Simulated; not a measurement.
# O6Na4K2B2, PBE: a self-consistent calculation at fixed positions

Program: an electronic-structure code (development build), plane waves with its own PAW datasets. The cell is strained, with displaced atoms. It was generated, and needn't be a real material.

## Input

Lengths are in Å, energies in eV and positions fractional. Keys for the starting density, mixing and convergence are left out.

```yaml
crystal:
  lattice:
    - [5.919505, -0.17769, 0.093566]
    - [-0.164832, 5.350242, 0.088908]
    - [0.086269, 0.088369, 5.451398]
  atoms:
    - { symbol: O, position: [0.249243, 0.750368, 0.041525] }
    - { symbol: O, position: [0.751576, 0.251934, 0.957794] }
    - { symbol: Na, position: [0.478628, 0.746988, 0.367744] }
    - { symbol: Na, position: [0.019929, 0.754158, 0.369771] }
    - { symbol: Na, position: [0.982982, 0.244896, 0.62594] }
    - { symbol: Na, position: [0.515116, 0.243914, 0.624959] }
    - { symbol: O, position: [0.248976, 0.959021, 0.646009] }
    - { symbol: O, position: [0.249808, 0.537643, 0.663217] }
    - { symbol: O, position: [0.751619, 0.036858, 0.345169] }
    - { symbol: O, position: [0.750777, 0.466983, 0.344703] }
    - { symbol: K, position: [0.750888, 0.744253, 0.916492] }
    - { symbol: K, position: [0.256901, 0.245802, 0.087152] }
    - { symbol: B, position: [0.252617, 0.744807, 0.802213] }
    - { symbol: B, position: [0.750747, 0.245293, 0.207376] }
kpoints:
  mp_grid: { grid: [3, 4, 4], shift: [0.0, 0.0, 0.5] }
magnetization:
  spin_polarized: false
scf:
  occupations: { method: gaussian, width: 0.0534 }
  lower_state_search: "off"
hamiltonian:
  pseudopotentials: { kind: paw }
  xc: pbe
basis:
  ecutwfc: 420
```

## Result

- Free energy: -12749.3830 eV per cell, -910.6702 eV per atom (its zero depends on the PAW datasets)
- Energy extrapolated to zero smearing: -12749.3830 eV per cell
- Valence electrons: 96
- k-points at the start of the run: 24
- Spin: not polarised

Electrons near each atom are the smooth valence density's integral over a sphere (radii in Å: O 0.95, Na 1.40, K 1.40, B 1.15). The spheres may overlap, only waves up to 11 Å⁻¹ are summed, and the values aren't ionic charges.

| Atom | Electrons |
|---|---|
| O 1 | 5.93 |
| O 2 | 5.87 |
| Na 3 | 8.65 |
| Na 4 | 8.65 |
| Na 5 | 8.63 |
| Na 6 | 8.65 |
| O 7 | 5.87 |
| O 8 | 5.90 |
| O 9 | 5.93 |
| O 10 | 5.85 |
| K 11 | 7.90 |
| K 12 | 7.89 |
| B 13 | 5.70 |
| B 14 | 5.56 |

Long-wave Fourier components of the smooth valence density, as its integral over the cell times exp(-iG·r), in electrons:

| h k l | d, Å | Re | Im |
|---|---|---|---|
| 1 0 0 | 5.909 | -0.09 | -0.45 |
| 0 0 1 | 5.447 | -10.2 | -0.56 |
| 0 1 0 | 5.341 | 0.41 | 0.30 |
| 1 -1 0 | 4.089 | -9.55 | -0.60 |
| 1 0 1 | 4.073 | 9.08 | 0.44 |
| 1 0 -1 | 3.940 | -9.41 | 0.07 |
| 0 1 1 | 3.881 | 9.74 | 0.10 |
| 1 1 0 | 3.846 | 10.0 | -0.08 |
| 0 1 -1 | 3.750 | -11.7 | 0.64 |
| 1 -1 -1 | 3.275 | 4.18 | 0.19 |
| 1 -1 1 | 3.265 | 3.30 | -0.26 |
| 1 1 1 | 3.213 | -4.38 | -0.13 |
| 1 1 -1 | 3.075 | -3.75 | 0.42 |
| 2 0 0 | 2.954 | -13.9 | 0.93 |

This state isn't known to be the ground state.
